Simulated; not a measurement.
# As2CaZn2, LDA: a self-consistent calculation at fixed positions

Program: an electronic-structure code (development build), plane waves with its own PAW datasets. The cell is strained, with displaced atoms. It was generated, and needn't be a real material.

## Input

Lengths are in Å, energies in eV and positions fractional. Keys for the starting density, mixing and convergence are left out.

```yaml
crystal:
  lattice:
    - [4.146343, 0.002224, -0.003824]
    - [-2.071245, 3.599674, 0.008761]
    - [-0.006441, 0.01332, 6.970732]
  atoms:
    - { symbol: As, position: [0.3192, 0.651068, 0.259196] }
    - { symbol: As, position: [0.641987, 0.312806, 0.728628] }
    - { symbol: Ca, position: [0.988594, 0.999937, 0.023221] }
    - { symbol: Zn, position: [0.352771, 0.682897, 0.621377] }
    - { symbol: Zn, position: [0.708971, 0.349627, 0.361544] }
kpoints:
  mp_grid: { grid: [5, 5, 3], shift: [0.0, 0.0, 0.5] }
magnetization:
  spin_polarized: false
scf:
  occupations: { method: fermi_dirac }
  lower_state_search: "off"
hamiltonian:
  pseudopotentials: { kind: paw }
  xc: lda
basis:
  ecutwfc: 420
```

## Result

- Free energy: -17815.4514 eV per cell, -3563.0903 eV per atom (its zero depends on the PAW datasets)
- Energy extrapolated to zero smearing: -17815.4460 eV per cell
- Valence electrons: 64
- k-points at the start of the run: 38
- Spin: not polarised

Electrons near each atom are the smooth valence density's integral over a sphere (radii in Å: As 1.40, Ca 1.40, Zn 1.40). The spheres may overlap, only waves up to 11 Å⁻¹ are summed, and the values aren't ionic charges.

| Atom | Electrons |
|---|---|
| As 1 | 14.36 |
| As 2 | 14.23 |
| Ca 3 | 8.48 |
| Zn 4 | 11.39 |
| Zn 5 | 11.41 |

Long-wave Fourier components of the smooth valence density, as its integral over the cell times exp(-iG·r), in electrons:

| h k l | d, Å | Re | Im |
|---|---|---|---|
| 0 0 1 | 6.971 | -9.21 | -2.13 |
| 0 1 0 | 3.601 | -13.7 | -0.31 |
| 1 0 0 | 3.595 | -13.3 | 0.52 |
| 1 -1 0 | 3.592 | -14.8 | 1.32 |
| 0 0 2 | 3.485 | -16.8 | -3.65 |
| 0 1 1 | 3.204 | 19.9 | 2.32 |
| 1 -1 -1 | 3.197 | 5.37 | -0.70 |
| 1 0 1 | 3.196 | 5.77 | -5.43 |
| 1 0 -1 | 3.195 | 18.5 | 4.36 |
| 0 1 -1 | 3.194 | 5.24 | -3.08 |
| 1 -1 1 | 3.188 | 21.3 | 0.62 |
| 0 1 2 | 2.509 | 23.5 | -0.29 |
| 1 -1 -2 | 2.506 | 4.02 | 3.29 |
| 1 0 2 | 2.503 | 3.28 | 2.50 |

This state isn't known to be the ground state.
